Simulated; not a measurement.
# In4Pt2Eu2, PBE: a self-consistent calculation at fixed positions

Program: an electronic-structure code (development build), plane waves with its own PAW datasets. The cell is a known structure type with other elements put in, then strained and with its atoms displaced. It was generated, and needn't be a real material.

## Input

Lengths are in Å, energies in eV and positions fractional. Keys for the starting density, mixing and convergence are left out.

```yaml
crystal:
  lattice:
    - [4.577322, 0.035861, -0.0594]
    - [2.246316, -5.457026, -0.099073]
    - [0.095616, -0.094568, -7.047025]
  atoms:
    - { symbol: In, position: [0.282863, 0.296022, 0.966152] }
    - { symbol: In, position: [0.598675, 0.780481, 0.472639] }
    - { symbol: In, position: [0.609307, 0.710907, 0.03969] }
    - { symbol: In, position: [0.381209, 0.243384, 0.591305] }
    - { symbol: Pt, position: [0.822253, 0.419094, 0.722144] }
    - { symbol: Pt, position: [0.204415, 0.596107, 0.233846] }
    - { symbol: Eu, position: [0.046433, 0.826103, 0.767397] }
    - { symbol: Eu, position: [0.960723, 0.110966, 0.277271] }
kpoints:
  mp_grid: { grid: [4, 4, 3], shift: [0.5, 0.0, 0.5] }
magnetization:
  spin_polarized: false
scf:
  occupations: { method: fermi_dirac }
  lower_state_search: "off"
hamiltonian:
  pseudopotentials: { kind: paw }
  xc: pbe
basis:
  ecutwfc: 420
```

## Result

- Free energy: -64960.6618 eV per cell, -8120.0827 eV per atom (its zero depends on the PAW datasets)
- Energy extrapolated to zero smearing: -64959.7909 eV per cell
- Valence electrons: 122
- k-points at the start of the run: 24
- Spin: not polarised

Electrons near each atom are the smooth valence density's integral over a sphere (radii in Å: In 1.40, Pt 1.40, Eu 1.40). The spheres may overlap, only waves up to 11 Å⁻¹ are summed, and the values aren't ionic charges.

| Atom | Electrons |
|---|---|
| In 1 | 11.74 |
| In 2 | 11.68 |
| In 3 | 11.67 |
| In 4 | 11.75 |
| Pt 5 | 17.15 |
| Pt 6 | 17.05 |
| Eu 7 | 14.84 |
| Eu 8 | 14.79 |

Long-wave Fourier components of the smooth valence density, as its integral over the cell times exp(-iG·r), in electrons:

| h k l | d, Å | Re | Im |
|---|---|---|---|
| 0 0 1 | 7.043 | -0.74 | 3.87 |
| 0 1 0 | 5.473 | -12.3 | 4.64 |
| 0 1 1 | 4.378 | -0.27 | -1.04 |
| 0 1 -1 | 4.267 | -14.1 | 7.74 |
| 1 0 0 | 4.246 | 9.43 | -5.68 |
| 1 1 0 | 4.198 | -1.69 | -1.15 |
| 1 1 1 | 3.662 | 4.21 | -6.22 |
| 1 0 1 | 3.660 | -7.48 | -6.21 |
| 1 0 -1 | 3.613 | 13.0 | -8.01 |
| 1 1 -1 | 3.552 | -4.72 | 10.6 |
| 0 0 2 | 3.522 | -17.8 | -6.22 |
| 0 1 2 | 2.998 | 1.09 | 8.81 |
| 0 1 -2 | 2.927 | 7.40 | -8.41 |
| 1 -1 0 | 2.875 | 11.2 | 4.96 |

This state isn't known to be the ground state.
